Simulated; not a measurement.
# Sb4Pd4Os4, a composed functional: a self-consistent calculation at fixed positions

Program: an electronic-structure code (development build), plane waves with its own PAW datasets. The cell is a known structure type with other elements put in, at an estimated volume. It was generated, and needn't be a real material.

## Input

Lengths are in Å, energies in eV and positions fractional. Keys for the starting density, mixing and convergence are left out.

```yaml
crystal:
  lattice:
    - [0.0, 5.165328, 3.899172]
    - [0.0, -5.165328, 3.899172]
    - [5.966245, 0.0, -3.899172]
  atoms:
    - { symbol: Sb, position: [0.698, 0.314, 0.966] }
    - { symbol: Sb, position: [0.348, 0.732, 0.034] }
    - { symbol: Sb, position: [0.482, 0.598, 0.534] }
    - { symbol: Sb, position: [0.064, 0.948, 0.466] }
    - { symbol: Pd, position: [0.8667, 0.53984, 0.73014] }
    - { symbol: Pd, position: [0.8097, 0.13656, 0.26986] }
    - { symbol: Pd, position: [0.88656, 0.0597, 0.76986] }
    - { symbol: Pd, position: [0.28984, 0.1167, 0.23014] }
    - { symbol: Os, position: [0.64864, 0.6168, 0.26544] }
    - { symbol: Os, position: [0.35136, 0.3832, 0.73456] }
    - { symbol: Os, position: [0.1332, 0.60136, 0.23456] }
    - { symbol: Os, position: [0.3668, 0.89864, 0.76544] }
kpoints:
  mp_grid: { grid: [3, 3, 3], shift: [0.0, 0.0, 0.0] }
magnetization:
  spin_polarized: false
scf:
  occupations: { method: fermi_dirac }
  lower_state_search: "off"
hamiltonian:
  pseudopotentials: { kind: paw }
  xc: { exchange: r2scan, correlation: pbesol }
basis:
  ecutwfc: 500
```

## Result

- Free energy: -99646.0932 eV per cell, -8303.8411 eV per atom (its zero depends on the PAW datasets)
- Energy extrapolated to zero smearing: -99646.0317 eV per cell
- Valence electrons: 196
- k-points at the start of the run: 8
- Spin: not polarised

Electrons near each atom are the smooth valence density's integral over a sphere (radii in Å: Sb 1.40, Pd 1.40, Os 1.40). The spheres may overlap, only waves up to 11 Å⁻¹ are summed, and the values aren't ionic charges.

| Atom | Electrons |
|---|---|
| Sb 1 | 13.62 |
| Sb 2 | 13.62 |
| Sb 3 | 13.62 |
| Sb 4 | 13.62 |
| Pd 5 | 17.18 |
| Pd 6 | 17.18 |
| Pd 7 | 17.18 |
| Pd 8 | 17.18 |
| Os 9 | 15.03 |
| Os 10 | 15.03 |
| Os 11 | 15.03 |
| Os 12 | 15.03 |

Long-wave Fourier components of the smooth valence density, as its integral over the cell times exp(-iG·r), in electrons:

| h k l | d, Å | Re | Im |
|---|---|---|---|
| 0 1 0 | 5.519 | -3.18 | 3.80 |
| 0 1 -1 | 5.519 | -3.80 | -3.18 |
| 1 0 0 | 5.519 | -3.80 | -3.18 |
| 1 0 -1 | 5.519 | -3.18 | 3.80 |
| 1 -1 1 | 3.905 | -32.1 | 0.00 |
| 1 -1 -1 | 3.905 | -32.1 | 0.00 |
| 0 1 1 | 3.352 | -0.85 | -13.4 |
| 0 1 -2 | 3.352 | -13.4 | 0.85 |
| 1 0 1 | 3.352 | -13.4 | 0.85 |
| 1 0 -2 | 3.352 | -0.85 | -13.4 |
| 1 1 0 | 3.264 | 34.3 | -16.0 |
| 1 1 -2 | 3.264 | 34.3 | -16.0 |
| 0 2 -1 | 3.112 | 21.0 | -12.3 |
| 2 0 -1 | 3.112 | 21.0 | -12.3 |

This state isn't known to be the ground state.
